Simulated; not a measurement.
# Cu2F4I2Ba2H2, a composed functional: a self-consistent calculation at fixed positions

Program: an electronic-structure code (development build), plane waves with its own PAW datasets. The cell is a stack of two films. It was generated, and needn't be a real material.

## Input

Lengths are in Å, energies in eV and positions fractional. Keys for the starting density, mixing and convergence are left out.

```yaml
crystal:
  lattice:
    - [4.756135, -0.0227, 0.045046]
    - [0.02283, -4.769959, 0.050453]
    - [0.115582, -0.128717, 12.24656]
  atoms:
    - { symbol: Cu, position: [0.810639, 0.624826, 0.065748] }
    - { symbol: Cu, position: [0.300701, 0.185166, 0.221607] }
    - { symbol: F, position: [0.508792, 0.87387, 0.037984] }
    - { symbol: F, position: [0.976648, 0.813329, 0.20353] }
    - { symbol: F, position: [0.144475, 0.355015, 0.072893] }
    - { symbol: F, position: [0.576557, 0.46533, 0.201789] }
    - { symbol: I, position: [0.508319, 0.200203, 0.414926] }
    - { symbol: I, position: [0.923586, 0.693095, 0.864631] }
    - { symbol: Ba, position: [0.480084, 0.211408, 0.783025] }
    - { symbol: Ba, position: [0.994425, 0.671332, 0.531516] }
    - { symbol: H, position: [0.477864, 0.716615, 0.624818] }
    - { symbol: H, position: [0.935164, 0.185133, 0.656634] }
kpoints:
  mp_grid: { grid: [4, 4, 2], shift: [0.0, 0.5, 0.0] }
magnetization:
  spin_polarized: false
scf:
  occupations: { method: fermi_dirac }
  lower_state_search: "off"
hamiltonian:
  pseudopotentials: { kind: paw }
  xc:
    exchange: { pbe: { weight: 1.0, kappa: 0.876, mu: 0.2005 } }
    correlation: { pbe: { weight: 1.0, beta: 0.0889 } }
basis:
  ecutwfc: 420
```

## Result

- Free energy: -43307.3405 eV per cell, -3608.9450 eV per atom (its zero depends on the PAW datasets)
- Energy extrapolated to zero smearing: -43307.2553 eV per cell
- Valence electrons: 122
- k-points at the start of the run: 16
- Spin: not polarised

Electrons near each atom are the smooth valence density's integral over a sphere (radii in Å: Cu 1.40, F 0.96, I 1.40, Ba 1.40, H 0.66). The spheres may overlap, only waves up to 11 Å⁻¹ are summed, and the values aren't ionic charges.

| Atom | Electrons |
|---|---|
| Cu 1 | 18.57 |
| Cu 2 | 18.26 |
| F 3 | 6.63 |
| F 4 | 6.60 |
| F 5 | 6.63 |
| F 6 | 6.65 |
| I 7 | 15.13 |
| I 8 | 15.17 |
| Ba 9 | 7.32 |
| Ba 10 | 7.30 |
| H 11 | 0.61 |
| H 12 | 0.60 |

Long-wave Fourier components of the smooth valence density, as its integral over the cell times exp(-iG·r), in electrons:

| h k l | d, Å | Re | Im |
|---|---|---|---|
| 0 0 1 | 12.243 | 25.7 | -27.5 |
| 0 0 2 | 6.121 | -0.81 | -9.32 |
| 0 1 0 | 4.769 | -10.2 | -0.08 |
| 1 0 0 | 4.755 | -2.40 | 5.51 |
| 0 1 1 | 4.476 | -31.5 | 19.7 |
| 1 0 1 | 4.461 | 3.07 | 23.9 |
| 0 1 -1 | 4.413 | 4.70 | 23.8 |
| 1 0 -1 | 4.405 | 26.0 | -1.66 |
| 0 0 3 | 4.081 | -22.5 | -9.74 |
| 0 1 2 | 3.801 | -3.72 | 29.2 |
| 1 0 2 | 3.790 | 4.51 | 11.6 |
| 0 1 -2 | 3.724 | -15.9 | 10.5 |
| 1 0 -2 | 3.722 | 7.58 | 24.7 |
| 1 1 0 | 3.383 | -45.8 | 17.1 |

This state isn't known to be the ground state.
